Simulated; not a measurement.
# O12Sr4Gd2Re2, a composed functional +U: a self-consistent calculation at fixed positions

Program: an electronic-structure code (development build), plane waves with its own PAW datasets. The cell is strained, with displaced atoms. It was generated, and needn't be a real material.

## Input

Lengths are in Å, energies in eV and positions fractional. Keys for the starting density, mixing and convergence are left out.

```yaml
crystal:
  lattice:
    - [-4.197062, 0.017074, 4.084092]
    - [4.203947, 0.049121, 4.090977]
    - [0.032047, 8.389279, 0.066195]
  atoms:
    - { symbol: O, position: [0.256649, 0.752645, 0.50094], spin: 0.0 }
    - { symbol: O, position: [0.742596, 0.251506, 0.003709], spin: 0.0 }
    - { symbol: O, position: [0.006243, 0.999754, 0.246486], spin: 0.0 }
    - { symbol: O, position: [0.494641, 0.506694, 0.757689], spin: 0.0 }
    - { symbol: O, position: [0.253506, 0.748942, 0.004944], spin: 0.0 }
    - { symbol: O, position: [0.748867, 0.252397, 0.501174], spin: 0.0 }
    - { symbol: O, position: [0.998701, 0.001452, 0.753951], spin: 0.0 }
    - { symbol: O, position: [0.500623, 0.501409, 0.249476], spin: 0.0 }
    - { symbol: O, position: [0.248336, 0.247665, 0.005111], spin: 0.0 }
    - { symbol: O, position: [0.743371, 0.746017, 0.498], spin: 0.0 }
    - { symbol: O, position: [0.24701, 0.253144, 0.497659], spin: 0.0 }
    - { symbol: O, position: [0.749939, 0.752081, 0.995572], spin: 0.0 }
    - { symbol: Sr, position: [0.995301, 0.492266, 0.249408], spin: 0.0 }
    - { symbol: Sr, position: [0.494739, 0.000101, 0.749575], spin: 0.0 }
    - { symbol: Sr, position: [0.996738, 0.498933, 0.751692], spin: 0.0 }
    - { symbol: Sr, position: [0.5001, 0.991692, 0.24803], spin: 0.0 }
    - { symbol: Gd, position: [0.005508, 0.996998, 0.495172], spin: 7.0 }
    - { symbol: Gd, position: [0.496333, 0.501717, 0.992797], spin: -7.0 }
    - { symbol: Re, position: [0.99386, 0.003496, 0.000261], spin: 2.0 }
    - { symbol: Re, position: [0.497808, 0.509954, 0.507635], spin: -2.0 }
kpoints:
  mp_grid: { grid: [3, 3, 2], shift: [0.0, 0.0, 0.0] }
magnetization:
  spin_polarized: true
scf:
  occupations: { method: gaussian, width: 0.0268 }
hamiltonian:
  pseudopotentials: { kind: paw }
  xc: { exchange: r2scan, correlation: pbe }
  hubbard:
    projectors: all-electron-ortho-atomic
    sites: [{ species: Gd, l: f, u_eff: 4.93 }]
basis:
  ecutwfc: 500
```

## Result

- Free energy: -61508.7704 eV per cell, -3075.4385 eV per atom (its zero depends on the PAW datasets)
- Energy extrapolated to zero smearing: -61508.7696 eV per cell
- Valence electrons: 178
- k-points at the start of the run: 10
- Spin: collinear
- Total spin moment of the cell: about -0.2 μB

Electrons near each atom are the smooth valence density's integral over a sphere (radii in Å: O 0.95, Sr 1.40, Gd 1.40, Re 1.40). The spheres may overlap, only waves up to 11 Å⁻¹ are summed, and the values aren't ionic charges. The spin moments are the program's own, from other spheres that don't overlap.

| Atom | Electrons | Spin moment, μB |
|---|---|---|
| O 1 | 5.77 | -0.04 |
| O 2 | 5.74 | 0.06 |
| O 3 | 5.76 | 0.01 |
| O 4 | 5.80 | -0.04 |
| O 5 | 5.74 | 0.03 |
| O 6 | 5.71 | -0.02 |
| O 7 | 5.73 | 0.03 |
| O 8 | 5.70 | -0.05 |
| O 9 | 5.77 | 0.02 |
| O 10 | 5.79 | -0.04 |
| O 11 | 5.77 | -0.03 |
| O 12 | 5.77 | 0.02 |
| Sr 13 | 7.93 | 0.00 |
| Sr 14 | 7.93 | 0.00 |
| Sr 15 | 7.93 | 0.00 |
| Sr 16 | 7.93 | 0.00 |
| Gd 17 | 16.49 | 6.72 |
| Gd 18 | 16.71 | -6.67 |
| Re 19 | 13.61 | 0.95 |
| Re 20 | 13.63 | -0.99 |

Long-wave Fourier components of the smooth valence density, as its integral over the cell times exp(-iG·r), in electrons:

| h k l | d, Å | Re | Im |
|---|---|---|---|
| 0 0 1 | 8.388 | 0.83 | 0.38 |
| 0 1 0 | 5.863 | -0.24 | 1.12 |
| 1 0 0 | 5.854 | -0.84 | -0.79 |
| 0 1 1 | 4.844 | -5.65 | -2.53 |
| 1 0 1 | 4.814 | -5.57 | -0.83 |
| 1 0 -1 | 4.787 | -5.27 | 2.23 |
| 0 1 -1 | 4.768 | -4.91 | 0.57 |
| 1 -1 0 | 4.200 | 43.3 | 1.86 |
| 0 0 2 | 4.194 | 43.1 | 0.87 |
| 1 1 0 | 4.087 | 43.2 | -2.53 |
| 1 -1 -1 | 3.767 | 0.34 | -0.10 |
| 1 -1 1 | 3.744 | 0.34 | 1.20 |
| 1 1 1 | 3.697 | -0.20 | 2.23 |
| 1 1 -1 | 3.651 | 1.01 | 1.12 |

A later search on this cell and these settings reached a lower state, so the state above isn't the ground state.
